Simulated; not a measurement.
# Te2Au2Rb2, RPBE with spin-orbit coupling: a self-consistent calculation at fixed positions

Program: an electronic-structure code (development build), plane waves with its own PAW datasets. The cell is strained, with displaced atoms. It was generated, and needn't be a real material.

## Input

Lengths are in Å, energies in eV and positions fractional. Keys for the starting density, mixing and convergence are left out.

```yaml
crystal:
  lattice:
    - [5.924487, 0.005594, -0.006863]
    - [0.004786, 5.085965, 0.012846]
    - [-0.00833, 0.018227, 7.210324]
  atoms:
    - { symbol: Te, position: [0.264973, 0.014217, 0.305453] }
    - { symbol: Te, position: [0.723012, 0.998528, 0.684502] }
    - { symbol: Au, position: [0.998748, 0.013612, 0.007141] }
    - { symbol: Au, position: [0.522125, 0.017599, 0.007657] }
    - { symbol: Rb, position: [0.226785, 0.457836, 0.689724] }
    - { symbol: Rb, position: [0.742707, 0.496841, 0.293683] }
kpoints:
  mp_grid: { grid: [3, 4, 3], shift: [0.5, 0.0, 0.0] }
magnetization:
  noncollinear: true
  spin_orbit: true
scf:
  occupations: { method: fermi_dirac }
hamiltonian:
  pseudopotentials: { kind: paw_fr }
  xc: rpbe
basis:
  ecutwfc: 420
```

## Result

- Free energy: -46938.0945 eV per cell, -7823.0157 eV per atom (its zero depends on the PAW datasets)
- Energy extrapolated to zero smearing: -46938.0944 eV per cell
- Valence electrons: 88
- k-points at the start of the run: 19
- Spin: spinor wavefunctions, with every site's spin moment under 0.01 μB

Electrons near each atom are the smooth valence density's integral over a sphere (radii in Å: Te 1.40, Au 1.40, Rb 1.40). The spheres may overlap, only waves up to 11 Å⁻¹ are summed, and the values aren't ionic charges.

| Atom | Electrons |
|---|---|
| Te 1 | 14.17 |
| Te 2 | 14.15 |
| Au 3 | 17.81 |
| Au 4 | 17.88 |
| Rb 5 | 7.46 |
| Rb 6 | 7.47 |

Long-wave Fourier components of the smooth valence density, as the integral over the cell of the density times exp(-iG·r), in electrons:

| h k l | d, Å | Re | Im |
|---|---|---|---|
| 0 0 1 | 7.210 | 19.2 | -2.19 |
| 1 0 0 | 5.925 | -2.76 | 2.39 |
| 0 1 0 | 5.086 | 44.8 | -6.02 |
| 1 0 -1 | 4.583 | 12.5 | 1.83 |
| 1 0 1 | 4.572 | -10.2 | 2.45 |
| 0 1 1 | 4.166 | 24.0 | -3.16 |
| 0 1 -1 | 4.146 | 23.8 | -0.75 |
| 1 1 0 | 3.863 | -5.46 | 1.95 |
| 1 -1 0 | 3.855 | -1.11 | 1.53 |
| 0 0 2 | 3.605 | 2.89 | -4.41 |
| 1 1 1 | 3.408 | -25.2 | -0.73 |
| 1 -1 -1 | 3.408 | 28.5 | 1.57 |
| 1 1 -1 | 3.401 | 29.9 | 3.24 |
| 1 -1 1 | 3.392 | -27.6 | -0.45 |

This state isn't known to be the ground state.
